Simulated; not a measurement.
# Cl12I2Al2, PBE: a self-consistent calculation at fixed positions

Program: an electronic-structure code (development build), plane waves with its own PAW datasets. The cell is strained, with displaced atoms. It was generated, and needn't be a real material.

## Input

Lengths are in Å, energies in eV and positions fractional. Keys for the starting density, mixing and convergence are left out.

```yaml
crystal:
  lattice:
    - [6.698759, -0.023473, 0.012158]
    - [-0.037381, 10.597828, -0.008584]
    - [-0.924854, -0.001421, 5.834868]
  atoms:
    - { symbol: Cl, position: [0.978706, 0.3775, 0.793225] }
    - { symbol: Cl, position: [0.018353, 0.871386, 0.199346] }
    - { symbol: Cl, position: [0.47803, 0.086412, 0.227193] }
    - { symbol: Cl, position: [0.513096, 0.591903, 0.765892] }
    - { symbol: Cl, position: [0.669331, 0.463377, 0.298895] }
    - { symbol: Cl, position: [0.33212, 0.970856, 0.689768] }
    - { symbol: I, position: [0.186371, 0.251656, 0.009639] }
    - { symbol: I, position: [0.812197, 0.750986, 0.996362] }
    - { symbol: Cl, position: [0.45901, 0.272196, 0.687742] }
    - { symbol: Cl, position: [0.561173, 0.765175, 0.32641] }
    - { symbol: Cl, position: [0.807387, 0.059408, 0.692136] }
    - { symbol: Cl, position: [0.195783, 0.543294, 0.310109] }
    - { symbol: Al, position: [0.52327, 0.095118, 0.581763] }
    - { symbol: Al, position: [0.487298, 0.598564, 0.395236] }
    - { symbol: Cl, position: [0.991577, 0.211192, 0.259834] }
    - { symbol: Cl, position: [0.001863, 0.71119, 0.728857] }
kpoints:
  mp_grid: { grid: [3, 2, 3], shift: [0.0, 0.5, 0.0] }
magnetization:
  spin_polarized: false
scf:
  occupations: { method: fermi_dirac, width: 0.0825 }
  lower_state_search: "off"
hamiltonian:
  pseudopotentials: { kind: paw }
  xc: pbe
basis:
  ecutwfc: 420
```

## Result

- Free energy: -29064.7939 eV per cell, -1816.5496 eV per atom (its zero depends on the PAW datasets)
- Energy extrapolated to zero smearing: -29064.7939 eV per cell
- Valence electrons: 124
- k-points at the start of the run: 9
- Spin: not polarised

Electrons near each atom are the smooth valence density's integral over a sphere (radii in Å: Cl 1.28, I 1.40, Al 1.40). The spheres may overlap, only waves up to 11 Å⁻¹ are summed, and the values aren't ionic charges.

| Atom | Electrons |
|---|---|
| Cl 1 | 6.28 |
| Cl 2 | 6.39 |
| Cl 3 | 6.33 |
| Cl 4 | 6.29 |
| Cl 5 | 6.34 |
| Cl 6 | 6.36 |
| I 7 | 15.25 |
| I 8 | 15.31 |
| Cl 9 | 6.34 |
| Cl 10 | 6.42 |
| Cl 11 | 6.38 |
| Cl 12 | 6.34 |
| Al 13 | 3.71 |
| Al 14 | 3.71 |
| Cl 15 | 6.32 |
| Cl 16 | 6.27 |

Long-wave Fourier components of the smooth valence density, as its integral over the cell times exp(-iG·r), in electrons:

| h k l | d, Å | Re | Im |
|---|---|---|---|
| 0 1 0 | 10.598 | -0.58 | -0.52 |
| 1 0 0 | 6.618 | 5.94 | 0.90 |
| 0 0 1 | 5.837 | 16.0 | -0.47 |
| 1 -1 0 | 5.632 | 23.1 | -0.55 |
| 1 1 0 | 5.595 | -23.1 | -0.65 |
| 0 2 0 | 5.299 | -22.9 | -6.51 |
| 0 1 -1 | 5.116 | -1.89 | -1.67 |
| 0 1 1 | 5.109 | 2.00 | 0.76 |
| 1 0 -1 | 4.758 | 18.9 | 0.26 |
| 1 -1 -1 | 4.347 | 18.5 | 2.34 |
| 1 1 -1 | 4.334 | -18.0 | 0.43 |
| 1 -2 0 | 4.151 | -16.2 | -11.5 |
| 1 2 0 | 4.122 | -15.5 | 8.22 |
| 1 0 1 | 4.076 | 15.5 | -0.38 |

This state isn't known to be the ground state.
